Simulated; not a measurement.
# Zn2Hg2Ba2, a composed functional: a self-consistent calculation at fixed positions

Program: an electronic-structure code (development build), plane waves with its own PAW datasets. The cell is a known structure type with other elements put in, at an estimated volume. It was generated, and needn't be a real material.

## Input

Lengths are in Å, energies in eV and positions fractional. Keys for the starting density, mixing and convergence are left out.

```yaml
crystal:
  lattice:
    - [4.662346, 0.0, 0.0]
    - [-2.331173, 4.037712, 0.0]
    - [0.0, 0.0, 9.441227]
  atoms:
    - { symbol: Zn, position: [0.3333, 0.6667, 0.75] }
    - { symbol: Zn, position: [0.6666, 0.3333, 0.25] }
    - { symbol: Hg, position: [0.3333, 0.6667, 0.25] }
    - { symbol: Hg, position: [0.6666, 0.3333, 0.75] }
    - { symbol: Ba, position: [0.0, 0.0, 0.0] }
    - { symbol: Ba, position: [0.0, 0.0, 0.5] }
kpoints:
  mp_grid: { grid: [5, 5, 2], shift: [0.0, 0.0, 0.0] }
magnetization:
  spin_polarized: false
scf:
  occupations: { method: fermi_dirac }
  lower_state_search: "off"
hamiltonian:
  pseudopotentials: { kind: paw }
  xc: { exchange: { pbe: 0.31, rpw86: 0.69 }, correlation: pbe }
basis:
  ecutwfc: 420
```

## Result

- Free energy: -46396.0826 eV per cell, -7732.6804 eV per atom (its zero depends on the PAW datasets)
- Energy extrapolated to zero smearing: -46396.0108 eV per cell
- Valence electrons: 84
- k-points at the start of the run: 18
- Spin: not polarised

Electrons near each atom are the smooth valence density's integral over a sphere (radii in Å: Zn 1.40, Hg 1.40, Ba 1.40). The spheres may overlap, only waves up to 11 Å⁻¹ are summed, and the values aren't ionic charges.

| Atom | Electrons |
|---|---|
| Zn 1 | 11.23 |
| Zn 2 | 11.23 |
| Hg 3 | 18.70 |
| Hg 4 | 18.70 |
| Ba 5 | 7.36 |
| Ba 6 | 7.36 |

Long-wave Fourier components of the smooth valence density, as its integral over the cell times exp(-iG·r), in electrons:

| h k l | d, Å | Re | Im |
|---|---|---|---|
| 0 0 2 | 4.721 | -41.0 | 0.00 |
| 0 1 0 | 4.038 | -14.4 | 0.00 |
| 1 0 0 | 4.038 | -14.4 | -0.01 |
| 1 -1 0 | 4.038 | -14.4 | -0.01 |
| 0 1 1 | 3.712 | 8.95 | 0.00 |
| 0 1 -1 | 3.712 | -8.95 | 0.00 |
| 1 0 1 | 3.712 | -8.95 | 0.00 |
| 1 0 -1 | 3.712 | 8.95 | 0.00 |
| 1 -1 1 | 3.712 | 8.95 | 0.00 |
| 1 -1 -1 | 3.712 | -8.95 | 0.00 |
| 0 1 2 | 3.068 | 28.3 | 0.00 |
| 0 1 -2 | 3.068 | 28.3 | 0.00 |
| 1 0 2 | 3.068 | 28.3 | 0.01 |
| 1 0 -2 | 3.068 | 28.3 | 0.01 |

This state isn't known to be the ground state.
